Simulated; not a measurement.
# F12Ta2Ag2, a composed functional: a self-consistent calculation at fixed positions

Program: an electronic-structure code (development build), plane waves with its own PAW datasets. The cell is strained, with displaced atoms. It was generated, and needn't be a real material.

## Input

Lengths are in Å, energies in eV and positions fractional. Keys for the starting density, mixing and convergence are left out.

```yaml
crystal:
  lattice:
    - [5.013437, -0.008434, -0.004278]
    - [-0.008434, 5.032268, 0.015762]
    - [-0.008226, 0.03031, 9.67477]
  atoms:
    - { symbol: F, position: [0.706983, 0.742709, 0.993601] }
    - { symbol: F, position: [0.27955, 0.742414, 0.487955] }
    - { symbol: F, position: [0.279496, 0.256904, 0.980453] }
    - { symbol: F, position: [0.738076, 0.285597, 0.499568] }
    - { symbol: F, position: [0.826485, 0.208504, 0.131316] }
    - { symbol: F, position: [0.818231, 0.825006, 0.63083] }
    - { symbol: F, position: [0.225125, 0.83515, 0.122757] }
    - { symbol: F, position: [0.196342, 0.193294, 0.623613] }
    - { symbol: F, position: [0.785145, 0.841722, 0.36232] }
    - { symbol: F, position: [0.835122, 0.181273, 0.860736] }
    - { symbol: F, position: [0.229775, 0.178449, 0.365078] }
    - { symbol: F, position: [0.182828, 0.827021, 0.867153] }
    - { symbol: Ta, position: [0.022145, 0.025612, 0.996631] }
    - { symbol: Ta, position: [0.000236, 0.000113, 0.494402] }
    - { symbol: Ag, position: [0.526615, 0.492542, 0.245224] }
    - { symbol: Ag, position: [0.522423, 0.492788, 0.763799] }
kpoints:
  mp_grid: { grid: [4, 4, 2], shift: [0.0, 0.0, 0.5] }
magnetization:
  spin_polarized: false
scf:
  occupations: { method: fermi_dirac }
  lower_state_search: "off"
hamiltonian:
  pseudopotentials: { kind: paw }
  xc: { exchange: pbe, correlation: pbe }
basis:
  ecutwfc: 420
```

## Result

- Free energy: -44754.5835 eV per cell, -2797.1615 eV per atom (its zero depends on the PAW datasets)
- Energy extrapolated to zero smearing: -44754.5835 eV per cell
- Valence electrons: 148
- k-points at the start of the run: 16
- Spin: not polarised

Electrons near each atom are the smooth valence density's integral over a sphere (radii in Å: F 0.96, Ta 1.40, Ag 1.40). The spheres may overlap, only waves up to 11 Å⁻¹ are summed, and the values aren't ionic charges.

| Atom | Electrons |
|---|---|
| F 1 | 6.68 |
| F 2 | 6.73 |
| F 3 | 6.85 |
| F 4 | 6.72 |
| F 5 | 6.77 |
| F 6 | 6.78 |
| F 7 | 6.77 |
| F 8 | 6.77 |
| F 9 | 6.77 |
| F 10 | 6.82 |
| F 11 | 6.75 |
| F 12 | 6.81 |
| Ta 13 | 13.09 |
| Ta 14 | 12.46 |
| Ag 15 | 17.70 |
| Ag 16 | 17.68 |

Long-wave Fourier components of the smooth valence density, as the integral over the cell of the density times exp(-iG·r), in electrons:

| h k l | d, Å | Re | Im |
|---|---|---|---|
| 0 0 1 | 9.675 | 2.06 | 0.32 |
| 0 1 0 | 5.032 | 6.54 | -4.30 |
| 1 0 0 | 5.013 | -0.64 | 2.31 |
| 0 0 2 | 4.837 | 8.20 | 5.69 |
| 0 1 1 | 4.476 | -0.92 | -1.21 |
| 1 0 -1 | 4.454 | -1.59 | -4.64 |
| 0 1 -1 | 4.453 | -1.57 | -0.49 |
| 1 0 1 | 4.448 | -0.97 | 1.49 |
| 1 -1 0 | 3.558 | 49.7 | -4.58 |
| 1 1 0 | 3.546 | 48.5 | -10.1 |
| 0 1 2 | 3.498 | 38.2 | 1.58 |
| 1 0 -2 | 3.484 | 35.0 | -4.67 |
| 1 0 2 | 3.478 | 37.5 | -8.52 |
| 0 1 -2 | 3.477 | 38.5 | 0.06 |

This state isn't known to be the ground state.
